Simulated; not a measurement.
# Te4Cu2V2, PBE: a self-consistent calculation at fixed positions

Program: an electronic-structure code (development build), plane waves with its own PAW datasets. The cell is a known structure type with other elements put in, at an estimated volume. It was generated, and needn't be a real material.

## Input

Lengths are in Å, energies in eV and positions fractional. Keys for the starting density, mixing and convergence are left out.

```yaml
crystal:
  lattice:
    - [0.0, 5.898049, 0.0]
    - [5.898049, 0.0, 0.0]
    - [2.949025, 2.949025, -5.825014]
  atoms:
    - { symbol: Te, position: [0.375, 0.375, 0.75] }
    - { symbol: Te, position: [0.625, 0.125, 0.25] }
    - { symbol: Te, position: [0.875, 0.875, 0.75] }
    - { symbol: Te, position: [0.125, 0.625, 0.25] }
    - { symbol: Cu, position: [0.0, 0.0, 0.0], spin: 1, spin_axis: [0.31934, 0.70722, -0.63076] }
    - { symbol: Cu, position: [0.75, 0.25, 0.5], spin: 1, spin_axis: [-0.44958, 0.0965, 0.88801] }
    - { symbol: V, position: [0.5, 0.5, 0.0], spin: 2, spin_axis: [0.31934, 0.70722, -0.63076] }
    - { symbol: V, position: [0.25, 0.75, 0.5], spin: 2, spin_axis: [-0.44958, 0.0965, 0.88801] }
kpoints:
  mp_grid: { grid: [4, 4, 3], shift: [0.0, 0.0, 0.5] }
magnetization:
  noncollinear: true
  spin_orbit: false
scf:
  occupations: { method: fermi_dirac }
hamiltonian:
  pseudopotentials: { kind: paw }
  xc: pbe
basis:
  ecutwfc: 420
```

## Result

- Free energy: -46994.9787 eV per cell, -5874.3723 eV per atom (its zero depends on the PAW datasets)
- Energy extrapolated to zero smearing: -46994.9204 eV per cell
- Valence electrons: 128
- k-points at the start of the run: 17
- Spin: spinor wavefunctions
- Total spin moment of the cell: about (-0.6, 3.8, 1.2) μB

Electrons near each atom are the smooth valence density's integral over a sphere (radii in Å: Te 1.40, Cu 1.40, V 1.40). The spheres may overlap, only waves up to 11 Å⁻¹ are summed, and the values aren't ionic charges. The spin moments are the program's own, under a smooth weight round each atom that overlaps its neighbours', so an atom can show some of a neighbour's spin and they needn't add up to the total.

| Atom | Electrons | Spin moment (x, y, z), μB |
|---|---|---|
| Te 1 | 14.38 | 0.01, -0.04, -0.01 |
| Te 2 | 14.38 | 0.01, -0.04, -0.01 |
| Te 3 | 14.38 | 0.01, -0.04, -0.01 |
| Te 4 | 14.38 | 0.01, -0.04, -0.01 |
| Cu 5 | 18.62 | 0.01, -0.05, -0.01 |
| Cu 6 | 18.62 | 0.01, -0.05, -0.01 |
| V 7 | 12.23 | -0.27, 1.66, 0.53 |
| V 8 | 12.23 | -0.27, 1.66, 0.53 |

Long-wave Fourier components of the smooth valence density, as its integral over the cell times exp(-iG·r), in electrons:

| h k l | d, Å | Re | Im |
|---|---|---|---|
| 0 1 1 | 5.262 | 6.26 | 6.26 |
| 1 0 1 | 5.262 | 6.26 | -6.26 |
| 0 1 0 | 5.262 | 6.26 | -6.26 |
| 1 0 0 | 5.262 | 6.26 | 6.26 |
| 1 1 2 | 3.391 | 48.7 | -41.5 |
| 1 -1 1 | 3.391 | 48.7 | 41.5 |
| 1 -1 -1 | 3.391 | 48.7 | -41.5 |
| 1 1 0 | 3.391 | 48.7 | 41.5 |
| 0 1 2 | 3.243 | 6.27 | -6.27 |
| 0 1 -1 | 3.243 | 6.27 | 6.27 |
| 1 0 2 | 3.243 | 6.27 | 6.27 |
| 1 0 -1 | 3.243 | 6.27 | -6.27 |
| 0 2 1 | 2.949 | 8.37 | 0.00 |
| 2 0 1 | 2.949 | 8.37 | 0.00 |

This state isn't known to be the ground state.
